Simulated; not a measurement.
# Na4Se2F8, a composed functional: a self-consistent calculation at fixed positions

Program: an electronic-structure code (development build), plane waves with its own PAW datasets. The cell is a slab in vacuum. It was generated, and needn't be a real material.

## Input

Lengths are in Å, energies in eV and positions fractional. Keys for the starting density, mixing and convergence are left out.

```yaml
crystal:
  lattice:
    - [6.270421, 0.0, 0.0]
    - [1.816712, 7.20933, 0.0]
    - [0.0, 0.0, 20.81000781]
  atoms:
    - { symbol: Na, position: [0.141592, 0.39439, 0.50423126] }
    - { symbol: Na, position: [0.672345, 0.298899, 0.42458297] }
    - { symbol: Na, position: [0.297844, 0.823225, 0.48546928] }
    - { symbol: Na, position: [0.757485, 0.928714, 0.56747471] }
    - { symbol: Se, position: [0.616295, 0.452018, 0.59154268] }
    - { symbol: Se, position: [0.79347, 0.778199, 0.40845732] }
    - { symbol: F, position: [0.753884, 0.282263, 0.54210315] }
    - { symbol: F, position: [0.430725, 0.544239, 0.56148532] }
    - { symbol: F, position: [0.819107, 0.615218, 0.59041273] }
    - { symbol: F, position: [0.142236, 0.134863, 0.41955546] }
    - { symbol: F, position: [0.694955, 0.947528, 0.44399569] }
    - { symbol: F, position: [0.084092, 0.657667, 0.44276989] }
    - { symbol: F, position: [0.640334, 0.624605, 0.4089143] }
    - { symbol: F, position: [0.295053, 0.078187, 0.57678382] }
kpoints:
  mp_grid: { grid: [3, 3, 1], shift: [0.5, 0.0, 0.0] }
magnetization:
  spin_polarized: false
scf:
  occupations: { method: fermi_dirac }
  lower_state_search: "off"
hamiltonian:
  pseudopotentials: { kind: paw }
  xc: { exchange: r2scan, correlation: pbe }
efield:
  axis: 3
  dipole_correction: true
basis:
  ecutwfc: 500
```

## Result

- Free energy: -23375.0092 eV per cell, -1669.6435 eV per atom (its zero depends on the PAW datasets)
- Energy extrapolated to zero smearing: -23374.9490 eV per cell
- Valence electrons: 124
- k-points at the start of the run: 5
- Spin: not polarised

Electrons near each atom are the smooth valence density's integral over a sphere (radii in Å: Na 1.40, Se 1.40, F 0.96). The spheres may overlap, only waves up to 11 Å⁻¹ are summed, and the values aren't ionic charges.

| Atom | Electrons |
|---|---|
| Na 1 | 8.16 |
| Na 2 | 8.10 |
| Na 3 | 8.20 |
| Na 4 | 8.13 |
| Se 5 | 18.66 |
| Se 6 | 17.95 |
| F 7 | 6.85 |
| F 8 | 7.49 |
| F 9 | 6.76 |
| F 10 | 6.68 |
| F 11 | 7.16 |
| F 12 | 6.78 |
| F 13 | 6.88 |
| F 14 | 6.67 |

Long-wave Fourier components of the smooth valence density, as its integral over the cell times exp(-iG·r), in electrons:

| h k l | d, Å | Re | Im |
|---|---|---|---|
| 0 0 1 | 20.810 | -111 | -1.50 |
| 0 0 2 | 10.405 | 74.8 | 2.48 |
| 0 1 0 | 7.209 | -13.5 | 12.0 |
| 0 0 3 | 6.937 | -28.2 | -2.65 |
| 0 1 1 | 6.812 | 20.4 | -18.5 |
| 0 1 -1 | 6.812 | 2.37 | -1.48 |
| 1 0 0 | 6.080 | -8.36 | 29.9 |
| 0 1 2 | 5.926 | -20.9 | 18.8 |
| 0 1 -2 | 5.926 | 9.23 | -9.26 |
| 1 0 1 | 5.836 | 8.53 | -32.3 |
| 1 0 -1 | 5.836 | 4.92 | -15.8 |
| 1 1 0 | 5.335 | -1.96 | -4.30 |
| 1 0 2 | 5.250 | -5.07 | 22.7 |
| 1 0 -2 | 5.250 | 0.17 | -5.37 |

This state isn't known to be the ground state.
